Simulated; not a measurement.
# Rh4As4, HSE06: a self-consistent calculation at fixed positions

Program: an electronic-structure code (development build), plane waves with its own PAW datasets. The cell is strained, with displaced atoms. It was generated, and needn't be a real material.

## Input

Lengths are in Å, energies in eV and positions fractional. Keys for the starting density, mixing and convergence are left out.

```yaml
crystal:
  lattice:
    - [5.712907, 0.099806, -0.090774]
    - [0.063578, 3.657463, 0.053168]
    - [-0.096912, 0.089108, 6.170724]
  atoms:
    - { symbol: Rh, position: [0.061515, 0.290017, 0.208274] }
    - { symbol: Rh, position: [0.437465, 0.740603, 0.735757] }
    - { symbol: Rh, position: [0.539896, 0.189767, 0.270087] }
    - { symbol: Rh, position: [0.949443, 0.775697, 0.783123] }
    - { symbol: As, position: [0.195813, 0.2347, 0.576083] }
    - { symbol: As, position: [0.27457, 0.75356, 0.058718] }
    - { symbol: As, position: [0.709339, 0.246549, 0.914492] }
    - { symbol: As, position: [0.791106, 0.766439, 0.403379] }
kpoints:
  mp_grid: { grid: [2, 4, 2], shift: [0, 0, 0] }
magnetization:
  spin_polarized: false
scf:
  occupations: { method: fermi_dirac }
hamiltonian:
  pseudopotentials: { kind: paw }
  xc: hse06
basis:
  ecutwfc: 420
```

## Result

The hybrid ran on the mesh above. Its free energy and density were then corrected to a 3×5×3 mesh, by adding the change that a PBE run showed between the two meshes.

- Free energy: -45051.4621 eV per cell, -5631.4328 eV per atom (its zero depends on the PAW datasets)
- Valence electrons: 128
- k-points at the start of the run: 12
- Spin: not polarised

Electrons near each atom are the smooth valence density's integral over a sphere (radii in Å: Rh 1.40, As 1.40). The spheres may overlap, only waves up to 11 Å⁻¹ are summed, and the values aren't ionic charges.

| Atom | Electrons |
|---|---|
| Rh 1 | 16.59 |
| Rh 2 | 16.61 |
| Rh 3 | 16.56 |
| Rh 4 | 16.58 |
| As 5 | 14.29 |
| As 6 | 14.62 |
| As 7 | 14.34 |
| As 8 | 14.33 |

Long-wave Fourier components of the smooth valence density, as the integral over the cell of the density times exp(-iG·r), in electrons:

| h k l | d, Å | Re | Im |
|---|---|---|---|
| 0 0 1 | 6.166 | 4.90 | 0.78 |
| 1 0 0 | 5.708 | 2.15 | -2.91 |
| 1 0 -1 | 4.258 | -2.90 | -1.21 |
| 1 0 1 | 4.123 | -0.82 | -0.73 |
| 0 1 0 | 3.655 | 5.50 | 1.08 |
| 0 1 1 | 3.186 | -25.4 | 0.83 |
| 1 1 0 | 3.129 | -3.83 | 3.43 |
| 0 1 -1 | 3.104 | 20.5 | 1.67 |
| 0 0 2 | 3.083 | -19.2 | 3.09 |
| 1 -1 0 | 3.029 | -3.59 | 2.50 |
| 2 0 0 | 2.854 | -1.70 | -1.88 |
| 1 1 1 | 2.799 | 32.7 | 13.5 |
| 1 1 -1 | 2.781 | 26.1 | -11.4 |
| 1 -1 -1 | 2.765 | -30.6 | -4.06 |

This state isn't known to be the ground state.
